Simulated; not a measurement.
# Au2Ni3Rh2, HSE06: a self-consistent calculation at fixed positions

Program: an electronic-structure code (development build), plane waves with its own PAW datasets. The cell is a known structure type with other elements put in, at an estimated volume. It was generated, and needn't be a real material.

## Input

Lengths are in Å, energies in eV and positions fractional. Keys for the starting density, mixing and convergence are left out.

```yaml
crystal:
  lattice:
    - [2.441985, -1.409878, -3.98774]
    - [0.0, 2.819765, -3.98774]
    - [2.441985, 1.409878, 3.98774]
  atoms:
    - { symbol: Au, position: [0.0, 0.0, 0.0] }
    - { symbol: Au, position: [0.5, 0.5, 0.5] }
    - { symbol: Ni, position: [0.5, 0.0, 0.5] }
    - { symbol: Ni, position: [0.0, 0.5, 0.5] }
    - { symbol: Ni, position: [0.0, 0.0, 0.5] }
    - { symbol: Rh, position: [0.285, 0.285, 0.855] }
    - { symbol: Rh, position: [0.715, 0.715, 0.145] }
kpoints:
  mp_grid: { grid: [3, 3, 3], shift: [0, 0, 0] }
magnetization:
  spin_polarized: false
scf:
  occupations: { method: fermi_dirac }
hamiltonian:
  pseudopotentials: { kind: paw }
  xc: hse06
basis:
  ecutwfc: 420
```

## Result

The hybrid ran on the mesh above. Its free energy and density were then corrected to a 5×5×5 mesh, by adding the change that a PBE run showed between the two meshes.

- Free energy: -56615.5717 eV per cell, -8087.9388 eV per atom (its zero depends on the PAW datasets)
- Valence electrons: 126
- k-points at the start of the run: 6
- Spin: not polarised

Electrons near each atom are the smooth valence density's integral over a sphere (radii in Å: Au 1.40, Ni 1.38, Rh 1.40). The spheres may overlap, only waves up to 11 Å⁻¹ are summed, and the values aren't ionic charges.

| Atom | Electrons |
|---|---|
| Au 1 | 18.37 |
| Au 2 | 18.44 |
| Ni 3 | 19.72 |
| Ni 4 | 19.72 |
| Ni 5 | 19.72 |
| Rh 6 | 17.47 |
| Rh 7 | 17.47 |

Long-wave Fourier components of the smooth valence density, as its integral over the cell times exp(-iG·r), in electrons:

| h k l | d, Å | Re | Im |
|---|---|---|---|
| 0 0 1 | 3.988 | -29.9 | 0.00 |
| 1 1 -1 | 3.988 | 9.61 | 0.00 |
| 0 1 0 | 3.988 | 9.61 | 0.00 |
| 1 0 0 | 3.988 | 9.61 | 0.00 |
| 0 1 -1 | 3.454 | -9.92 | 0.00 |
| 1 0 -1 | 3.454 | -9.92 | 0.00 |
| 1 1 0 | 3.454 | -9.92 | 0.00 |
| 0 1 1 | 2.442 | 18.0 | 0.00 |
| 1 0 1 | 2.442 | 18.0 | 0.00 |
| 1 1 -2 | 2.442 | 18.0 | 0.00 |
| 1 2 -1 | 2.442 | 24.1 | 0.00 |
| 2 1 -1 | 2.442 | 24.1 | 0.00 |
| 1 -1 0 | 2.442 | 24.1 | 0.00 |
| 0 1 -2 | 2.083 | -1.79 | 0.00 |

This state isn't known to be the ground state.
